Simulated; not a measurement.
# Cr2Co2F10, a composed functional: a self-consistent calculation at fixed positions

Program: an electronic-structure code (development build), plane waves with its own PAW datasets. The cell is a known structure type with other elements put in, at an estimated volume. It was generated, and needn't be a real material.

## Input

Lengths are in Å, energies in eV and positions fractional. Keys for the starting density, mixing and convergence are left out.

```yaml
crystal:
  lattice:
    - [4.36069221, 3.09768664, 0.0]
    - [4.36069221, -3.09768664, 0.0]
    - [3.12471989, 0.0, -6.56290134]
  atoms:
    - { symbol: Cr, position: [0.0, 0.0, 0.0] }
    - { symbol: Cr, position: [0.0, 0.0, 0.5] }
    - { symbol: Co, position: [0.4993, 0.5007, 0.75] }
    - { symbol: Co, position: [0.5007, 0.4993, 0.25] }
    - { symbol: F, position: [0.9203, 0.0797, 0.75] }
    - { symbol: F, position: [0.0797, 0.9203, 0.25] }
    - { symbol: F, position: [0.718, 0.313, 0.0334] }
    - { symbol: F, position: [0.687, 0.282, 0.4666] }
    - { symbol: F, position: [0.282, 0.687, 0.9666] }
    - { symbol: F, position: [0.313, 0.718, 0.5334] }
    - { symbol: F, position: [0.2727, 0.2067, 0.8765] }
    - { symbol: F, position: [0.7933, 0.7273, 0.6235] }
    - { symbol: F, position: [0.7273, 0.7933, 0.1235] }
    - { symbol: F, position: [0.2067, 0.2727, 0.3765] }
kpoints:
  mp_grid: { grid: [4, 4, 3], shift: [0.5, 0.5, 0.0] }
magnetization:
  spin_polarized: false
scf:
  occupations: { method: fermi_dirac }
  lower_state_search: "off"
hamiltonian:
  pseudopotentials: { kind: paw }
  xc:
    exchange: { pbe: { weight: 1.0, kappa: 0.594, mu: 0.1414 } }
    correlation: lyp
basis:
  ecutwfc: 420
```

## Result

- Free energy: -24900.3916 eV per cell, -1778.5994 eV per atom (its zero depends on the PAW datasets)
- Energy extrapolated to zero smearing: -24900.0165 eV per cell
- Valence electrons: 132
- k-points at the start of the run: 16
- Spin: not polarised

Electrons near each atom are the smooth valence density's integral over a sphere (radii in Å: Cr 1.40, Co 1.39, F 0.96). The spheres may overlap, only waves up to 11 Å⁻¹ are summed, and the values aren't ionic charges.

| Atom | Electrons |
|---|---|
| Cr 1 | 14.58 |
| Cr 2 | 14.58 |
| Co 3 | 16.34 |
| Co 4 | 16.34 |
| F 5 | 6.75 |
| F 6 | 6.75 |
| F 7 | 6.70 |
| F 8 | 6.70 |
| F 9 | 6.70 |
| F 10 | 6.70 |
| F 11 | 6.68 |
| F 12 | 6.68 |
| F 13 | 6.68 |
| F 14 | 6.68 |

Long-wave Fourier components of the smooth valence density, as its integral over the cell times exp(-iG·r), in electrons:

| h k l | d, Å | Re | Im |
|---|---|---|---|
| 0 1 0 | 4.869 | -1.16 | 0.00 |
| 1 0 0 | 4.869 | -1.16 | 0.00 |
| 0 1 1 | 4.529 | 2.09 | 0.00 |
| 1 0 1 | 4.529 | -2.09 | 0.00 |
| 1 1 0 | 3.937 | 60.4 | 0.00 |
| 0 1 -1 | 3.491 | 0.72 | 0.00 |
| 1 0 -1 | 3.491 | -0.72 | 0.00 |
| 1 1 2 | 3.318 | 3.19 | 0.00 |
| 0 0 2 | 3.281 | 3.22 | 0.00 |
| 0 1 2 | 3.135 | 50.6 | 0.00 |
| 1 0 2 | 3.135 | 50.6 | 0.00 |
| 1 -1 0 | 3.098 | 51.9 | 0.00 |
| 1 -1 1 | 2.801 | -5.63 | 0.00 |
| 1 -1 -1 | 2.801 | 5.63 | 0.00 |

This state isn't known to be the ground state.
